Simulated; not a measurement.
# WN2, PBE: a self-consistent calculation at fixed positions

Program: an electronic-structure code (development build), plane waves with its own PAW datasets. The cell matches entry 1542030 of the Crystallography Open Database, at 0.989 times its volume per atom.

## Input

Lengths are in Å, energies in eV and positions fractional. Keys for the starting density, mixing and convergence are left out.

```yaml
crystal:
  lattice:
    - [1.439741, 2.493701, 0.0]
    - [-1.439741, 2.493701, 0.0]
    - [0.0, -1.662467, 5.446775]
  atoms:
    - { symbol: W, position: [0.0, 0.0, 0.0] }
    - { symbol: "N", position: [0.177, 0.177, 0.531] }
    - { symbol: "N", position: [0.823, 0.823, 0.469] }
kpoints:
  mp_grid: { grid: [7, 7, 4], shift: [0.5, 0.5, 0.0] }
magnetization:
  spin_polarized: false
scf:
  occupations: { method: fermi_dirac }
  lower_state_search: "off"
hamiltonian:
  pseudopotentials: { kind: paw }
  xc: pbe
basis:
  ecutwfc: 420
```

## Result

- Free energy: -11144.4763 eV per cell, -3714.8254 eV per atom (its zero depends on the PAW datasets)
- Energy extrapolated to zero smearing: -11144.4427 eV per cell
- Valence electrons: 24
- k-points at the start of the run: 60
- Spin: not polarised

Electrons near each atom are the smooth valence density's integral over a sphere (radii in Å: W 1.40, N 1.02). The spheres may overlap, only waves up to 11 Å⁻¹ are summed, and the values aren't ionic charges.

| Atom | Electrons |
|---|---|
| W 1 | 12.11 |
| N 2 | 4.63 |
| N 3 | 4.63 |

Long-wave Fourier components of the smooth valence density, as its integral over the cell times exp(-iG·r), in electrons:

| h k l | d, Å | Re | Im |
|---|---|---|---|
| 0 0 1 | 5.447 | 2.77 | 0.00 |
| 0 0 2 | 2.723 | 12.0 | 0.00 |
| 1 0 0 | 2.465 | 7.78 | 0.00 |
| 0 1 0 | 2.465 | 7.78 | 0.00 |
| 1 1 -1 | 2.465 | 7.80 | 0.00 |
| 0 1 -1 | 2.385 | 2.04 | 0.00 |
| 1 0 -1 | 2.385 | 2.04 | 0.00 |
| 1 1 0 | 2.385 | 2.06 | 0.00 |
| 0 1 1 | 2.128 | 3.26 | 0.00 |
| 1 0 1 | 2.128 | 3.26 | 0.00 |
| 1 1 -2 | 2.128 | 3.29 | 0.00 |
| 1 0 -2 | 1.982 | 6.80 | 0.00 |
| 1 1 1 | 1.982 | 6.80 | 0.00 |
| 0 1 -2 | 1.982 | 6.80 | 0.00 |

This state isn't known to be the ground state.
